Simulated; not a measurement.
# Ge16Fe16, a composed functional: a self-consistent calculation at fixed positions

Program: an electronic-structure code (development build), plane waves with its own PAW datasets. The cell is a crystal's, with a point defect. It was generated, and needn't be a real material.

## Input

Lengths are in Å, energies in eV and positions fractional. Keys for the starting density, mixing and convergence are left out.

```yaml
crystal:
  lattice:
    - [9.647602, 4.823975, -0.010385]
    - [0.00125, 9.64545, -0.002495]
    - [-0.004569, -0.001247, 4.820747]
  atoms:
    - { symbol: Ge, position: [0.442658, 0.183887, 0.833145] }
    - { symbol: Ge, position: [0.416654, 0.717116, 0.843851] }
    - { symbol: Ge, position: [0.91562, 0.447079, 0.7997] }
    - { symbol: Ge, position: [0.906677, 0.964996, 0.84042] }
    - { symbol: Fe, position: [0.332616, 0.399706, 0.3069] }
    - { symbol: Ge, position: [0.32583, 0.901651, 0.291373] }
    - { symbol: Ge, position: [0.831682, 0.146262, 0.348153] }
    - { symbol: Ge, position: [0.858776, 0.659951, 0.366429] }
    - { symbol: Ge, position: [0.165065, 0.219222, 0.154153] }
    - { symbol: Ge, position: [0.183574, 0.722672, 0.165162] }
    - { symbol: Ge, position: [0.671209, 0.482272, 0.1947] }
    - { symbol: Ge, position: [0.636961, 0.009357, 0.150203] }
    - { symbol: Ge, position: [0.080757, 0.14554, 0.601417] }
    - { symbol: Ge, position: [0.045162, 0.643919, 0.654466] }
    - { symbol: Ge, position: [0.598181, 0.387845, 0.61096] }
    - { symbol: Ge, position: [0.566586, 0.87983, 0.572399] }
    - { symbol: Fe, position: [0.048915, 0.056952, 0.132274] }
    - { symbol: Fe, position: [0.056052, 0.542109, 0.149522] }
    - { symbol: Fe, position: [0.57431, 0.279369, 0.127615] }
    - { symbol: Fe, position: [0.572174, 0.779125, 0.167678] }
    - { symbol: Fe, position: [0.16387, 0.343935, 0.651934] }
    - { symbol: Fe, position: [0.19486, 0.844376, 0.60394] }
    - { symbol: Fe, position: [0.692078, 0.104045, 0.636645] }
    - { symbol: Fe, position: [0.682088, 0.595869, 0.650359] }
    - { symbol: Fe, position: [0.320479, 0.04245, 0.909638] }
    - { symbol: Fe, position: [0.320749, 0.504901, 0.921055] }
    - { symbol: Fe, position: [0.829529, 0.265797, 0.839648] }
    - { symbol: Ge, position: [0.842167, 0.754346, 0.90985] }
    - { symbol: Fe, position: [0.439753, 0.096495, 0.318791] }
    - { symbol: Fe, position: [0.437285, 0.620592, 0.354038] }
    - { symbol: Fe, position: [0.927907, 0.361822, 0.351241] }
    - { symbol: Fe, position: [0.937836, 0.839886, 0.369354] }
kpoints:
  mp_grid: { grid: [2, 2, 4], shift: [0.0, 0.0, 0.0] }
magnetization:
  spin_polarized: false
scf:
  occupations: { method: fermi_dirac, width: 0.0148 }
  lower_state_search: "off"
hamiltonian:
  pseudopotentials: { kind: paw }
  xc: { exchange: r2scan, correlation: pbe }
basis:
  ecutwfc: 500
```

## Result

- Free energy: -140577.6262 eV per cell, -4393.0508 eV per atom (its zero depends on the PAW datasets)
- Energy extrapolated to zero smearing: -140577.6159 eV per cell
- Valence electrons: 480
- k-points at the start of the run: 12
- Spin: not polarised

Electrons near each atom are the smooth valence density's integral over a sphere (radii in Å: Ge 1.40, Fe 1.40). The spheres may overlap, only waves up to 11 Å⁻¹ are summed, and the values aren't ionic charges.

| Atom | Electrons |
|---|---|
| Ge 1 | 13.22 |
| Ge 2 | 13.11 |
| Ge 3 | 13.35 |
| Ge 4 | 13.19 |
| Fe 5 | 15.66 |
| Ge 6 | 13.37 |
| Ge 7 | 13.27 |
| Ge 8 | 13.59 |
| Ge 9 | 13.40 |
| Ge 10 | 13.14 |
| Ge 11 | 13.23 |
| Ge 12 | 13.51 |
| Ge 13 | 13.23 |
| Ge 14 | 13.44 |
| Ge 15 | 13.20 |
| Ge 16 | 13.29 |
| Fe 17 | 15.82 |
| Fe 18 | 15.96 |
| Fe 19 | 15.79 |
| Fe 20 | 15.98 |
| Fe 21 | 15.66 |
| Fe 22 | 15.73 |
| Fe 23 | 15.99 |
| Fe 24 | 15.82 |
| Fe 25 | 16.09 |
| Fe 26 | 15.77 |
| Fe 27 | 15.87 |
| Ge 28 | 13.31 |
| Fe 29 | 16.23 |
| Fe 30 | 15.90 |
| Fe 31 | 15.95 |
| Fe 32 | 16.12 |

Long-wave Fourier components of the smooth valence density, as its integral over the cell times exp(-iG·r), in electrons:

| h k l | d, Å | Re | Im |
|---|---|---|---|
| 1 0 0 | 9.647 | 2.23 | 2.89 |
| 1 1 0 | 8.628 | -3.32 | -6.25 |
| 0 1 0 | 8.627 | -0.59 | -7.63 |
| 2 1 0 | 5.352 | -7.45 | 8.43 |
| 1 -1 0 | 5.350 | -14.0 | -2.63 |
| 2 0 0 | 4.824 | 19.6 | 9.72 |
| 1 2 0 | 4.823 | -0.24 | -0.50 |
| 0 0 1 | 4.821 | -5.25 | -27.6 |
| 1 0 -1 | 4.316 | 3.22 | -29.0 |
| 2 2 0 | 4.314 | -7.85 | -6.10 |
| 0 2 0 | 4.313 | -8.10 | -17.0 |
| 1 0 1 | 4.309 | -21.2 | -2.56 |
| 1 1 -1 | 4.211 | -7.35 | 8.43 |
| 0 1 1 | 4.209 | 13.4 | -12.7 |

This state isn't known to be the ground state.
